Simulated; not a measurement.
# FeSnAg2S4, LDA: a self-consistent calculation at fixed positions

Program: an electronic-structure code (development build), plane waves with its own PAW datasets. The cell is strained, with displaced atoms. It was generated, and needn't be a real material.

## Input

Lengths are in Å, energies in eV and positions fractional. Keys for the starting density, mixing and convergence are left out.

```yaml
crystal:
  lattice:
    - [-0.000483, 5.856874, 3.6e-05]
    - [5.857972, -0.000483, -0.00073]
    - [2.929441, 2.928162, -5.593094]
  atoms:
    - { symbol: Fe, position: [0.011725, 0.959755, 0.994448] }
    - { symbol: Sn, position: [0.504333, 0.485017, 0.017826] }
    - { symbol: Ag, position: [0.280363, 0.746839, 0.471097] }
    - { symbol: Ag, position: [0.700404, 0.250122, 0.531347] }
    - { symbol: S, position: [0.326275, 0.378574, 0.739269] }
    - { symbol: S, position: [0.643148, 0.095408, 0.289768] }
    - { symbol: S, position: [0.920307, 0.874698, 0.735238] }
    - { symbol: S, position: [0.092668, 0.623881, 0.279683] }
kpoints:
  mp_grid: { grid: [4, 4, 3], shift: [0.5, 0.5, 0.0] }
magnetization:
  spin_polarized: false
scf:
  occupations: { method: fermi_dirac }
  lower_state_search: "off"
hamiltonian:
  pseudopotentials: { kind: paw }
  xc: lda
basis:
  ecutwfc: 420
```

## Result

- Free energy: -28692.7586 eV per cell, -3586.5948 eV per atom (its zero depends on the PAW datasets)
- Energy extrapolated to zero smearing: -28692.5942 eV per cell
- Valence electrons: 92
- k-points at the start of the run: 24
- Spin: not polarised

Electrons near each atom are the smooth valence density's integral over a sphere (radii in Å: Fe 1.40, Sn 1.40, Ag 1.40, S 1.32). The spheres may overlap, only waves up to 11 Å⁻¹ are summed, and the values aren't ionic charges.

| Atom | Electrons |
|---|---|
| Fe 1 | 15.33 |
| Sn 2 | 12.05 |
| Ag 3 | 18.31 |
| Ag 4 | 18.15 |
| S 5 | 5.32 |
| S 6 | 5.28 |
| S 7 | 5.21 |
| S 8 | 5.29 |

Long-wave Fourier components of the smooth valence density, as its integral over the cell times exp(-iG·r), in electrons:

| h k l | d, Å | Re | Im |
|---|---|---|---|
| 0 0 1 | 5.593 | -9.78 | -0.33 |
| 0 1 1 | 5.190 | 8.91 | 3.62 |
| 0 1 0 | 5.189 | 2.57 | 3.13 |
| 1 0 0 | 5.189 | -2.41 | -2.00 |
| 1 0 1 | 5.189 | 7.62 | 1.63 |
| 1 -1 0 | 4.142 | -6.83 | -6.37 |
| 1 1 1 | 4.141 | -6.95 | -0.73 |
| 1 -1 -1 | 3.329 | 44.8 | -14.5 |
| 1 1 2 | 3.329 | 46.1 | -8.50 |
| 1 -1 1 | 3.328 | 47.9 | 7.14 |
| 1 1 0 | 3.328 | 45.8 | 16.4 |
| 0 1 2 | 3.146 | -7.15 | 4.66 |
| 1 0 -1 | 3.145 | 12.4 | -2.02 |
| 1 0 2 | 3.145 | 4.46 | 2.60 |

This state isn't known to be the ground state.
